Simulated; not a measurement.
# PrSi2Os2, r2SCAN +U: a self-consistent calculation at fixed positions

Program: an electronic-structure code (development build), plane waves with its own PAW datasets. The cell is strained, with displaced atoms. It was generated, and needn't be a real material.

## Input

Lengths are in Å, energies in eV and positions fractional. Keys for the starting density, mixing and convergence are left out.

```yaml
crystal:
  lattice:
    - [0.022548, 4.240625, 0.076253]
    - [4.204609, 0.022548, 0.034312]
    - [2.072823, 2.041013, -4.798949]
  atoms:
    - { symbol: Pr, position: [0.004584, 0.018112, 0.997115] }
    - { symbol: Si, position: [0.329143, 0.382532, 0.311012] }
    - { symbol: Si, position: [0.64577, 0.650626, 0.711754] }
    - { symbol: Os, position: [0.715672, 0.21118, 0.501484] }
    - { symbol: Os, position: [0.29748, 0.775527, 0.485333] }
kpoints:
  mp_grid: { grid: [5, 5, 4], shift: [0.5, 0.0, 0.5] }
magnetization:
  spin_polarized: true
scf:
  occupations: { method: fermi_dirac }
hamiltonian:
  pseudopotentials: { kind: paw }
  xc: r2scan
  hubbard:
    projectors: atomic
    sites:
      - { species: Os, l: d, u_eff: 2.6 }
      - { species: Pr, l: f, u_eff: 7.11 }
basis:
  ecutwfc: 500
```

## Result

- Free energy: -31020.0302 eV per cell, -6204.0060 eV per atom (its zero depends on the PAW datasets)
- Energy extrapolated to zero smearing: -31020.0008 eV per cell
- Valence electrons: 53
- k-points at the start of the run: 50
- Spin: collinear
- Total spin moment of the cell: about 2.1 μB

Electrons near each atom are the smooth valence density's integral over a sphere (radii in Å: Pr 1.40, Si 1.40, Os 1.40). The spheres may overlap, only waves up to 11 Å⁻¹ are summed, and the values aren't ionic charges. The spin moments are the program's own, from other spheres that don't overlap.

| Atom | Electrons | Spin moment, μB |
|---|---|---|
| Pr 1 | 10.36 | 2.02 |
| Si 2 | 4.41 | 0.00 |
| Si 3 | 4.27 | 0.00 |
| Os 4 | 15.49 | -0.01 |
| Os 5 | 15.52 | -0.01 |

Long-wave Fourier components of the smooth valence density, as the integral over the cell of the density times exp(-iG·r), in electrons:

| h k l | d, Å | Re | Im |
|---|---|---|---|
| 0 0 1 | 4.851 | -18.1 | -0.80 |
| 1 0 0 | 3.937 | -0.37 | -0.14 |
| 0 1 0 | 3.881 | 9.59 | -0.40 |
| 0 1 1 | 3.835 | 2.17 | -0.68 |
| 1 0 1 | 3.833 | 9.77 | -0.09 |
| 1 1 1 | 3.000 | -9.26 | -1.67 |
| 1 -1 0 | 2.970 | -10.7 | 2.45 |
| 1 0 -1 | 2.618 | 10.5 | -0.41 |
| 1 1 0 | 2.595 | 17.9 | -0.56 |
| 0 1 -1 | 2.584 | 1.64 | -0.66 |
| 1 -1 -1 | 2.549 | 18.7 | -1.78 |
| 0 1 2 | 2.543 | 6.85 | -0.43 |
| 1 0 2 | 2.527 | 2.94 | -0.13 |
| 1 -1 1 | 2.517 | 18.7 | -0.28 |

This state isn't known to be the ground state. An open f shell has many self-consistent states, and a run often ends in a higher one.
